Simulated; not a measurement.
# Os2P4, r2SCAN: a self-consistent calculation at fixed positions

Program: an electronic-structure code (development build), plane waves with its own PAW datasets. The cell is a slab in vacuum. It was generated, and needn't be a real material.

## Input

Lengths are in Å, energies in eV and positions fractional. Keys for the starting density, mixing and convergence are left out.

```yaml
crystal:
  lattice:
    - [5.215687, 0.0, 0.0]
    - [0.042165, -3.000225, 0.0]
    - [0.0, 0.0, 22.26668227]
  atoms:
    - { symbol: Os, position: [0.983738, 0.038336, 0.48609911] }
    - { symbol: Os, position: [0.529252, 0.613608, 0.61826374] }
    - { symbol: P, position: [0.19797, 0.046589, 0.58037203] }
    - { symbol: P, position: [0.840884, 0.020256, 0.38173626] }
    - { symbol: P, position: [0.682077, 0.559615, 0.51914702] }
    - { symbol: P, position: [0.356441, 0.539648, 0.4502349] }
kpoints:
  mp_grid: { grid: [4, 6, 1], shift: [0.0, 0.5, 0.0] }
magnetization:
  spin_polarized: false
scf:
  occupations: { method: fermi_dirac }
  lower_state_search: "off"
hamiltonian:
  pseudopotentials: { kind: paw }
  xc: r2scan
efield:
  axis: 3
  dipole_correction: true
  amplitude: -0.282
basis:
  ecutwfc: 500
```

## Result

- Free energy: -25827.6955 eV per cell, -4304.6159 eV per atom (its zero depends on the PAW datasets)
- Energy extrapolated to zero smearing: -25827.6169 eV per cell
- Valence electrons: 52
- k-points at the start of the run: 12
- Spin: not polarised

Electrons near each atom are the smooth valence density's integral over a sphere (radii in Å: Os 1.40, P 1.39). The spheres may overlap, only waves up to 11 Å⁻¹ are summed, and the values aren't ionic charges.

| Atom | Electrons |
|---|---|
| Os 1 | 15.18 |
| Os 2 | 14.75 |
| P 3 | 4.61 |
| P 4 | 4.01 |
| P 5 | 5.14 |
| P 6 | 4.38 |

Long-wave Fourier components of the smooth valence density, as the integral over the cell of the density times exp(-iG·r), in electrons:

| h k l | d, Å | Re | Im |
|---|---|---|---|
| 0 0 1 | 22.267 | -44.8 | 7.48 |
| 0 0 2 | 11.133 | 27.4 | -10.3 |
| 0 0 3 | 7.422 | -9.19 | 6.72 |
| 0 0 4 | 5.567 | -1.42 | 1.33 |
| 1 0 0 | 5.215 | -0.48 | 3.78 |
| 1 0 1 | 5.078 | -1.42 | -12.8 |
| 1 0 -1 | 5.078 | -3.18 | 7.04 |
| 1 0 2 | 4.723 | 7.83 | 15.3 |
| 1 0 -2 | 4.723 | 10.1 | -13.5 |
| 0 0 5 | 4.453 | 1.83 | -9.60 |
| 1 0 3 | 4.267 | -14.9 | -11.1 |
| 1 0 -3 | 4.267 | -16.0 | 12.2 |
| 1 0 4 | 3.806 | 18.5 | 3.79 |
| 1 0 -4 | 3.806 | 17.6 | -4.67 |

This state isn't known to be the ground state.
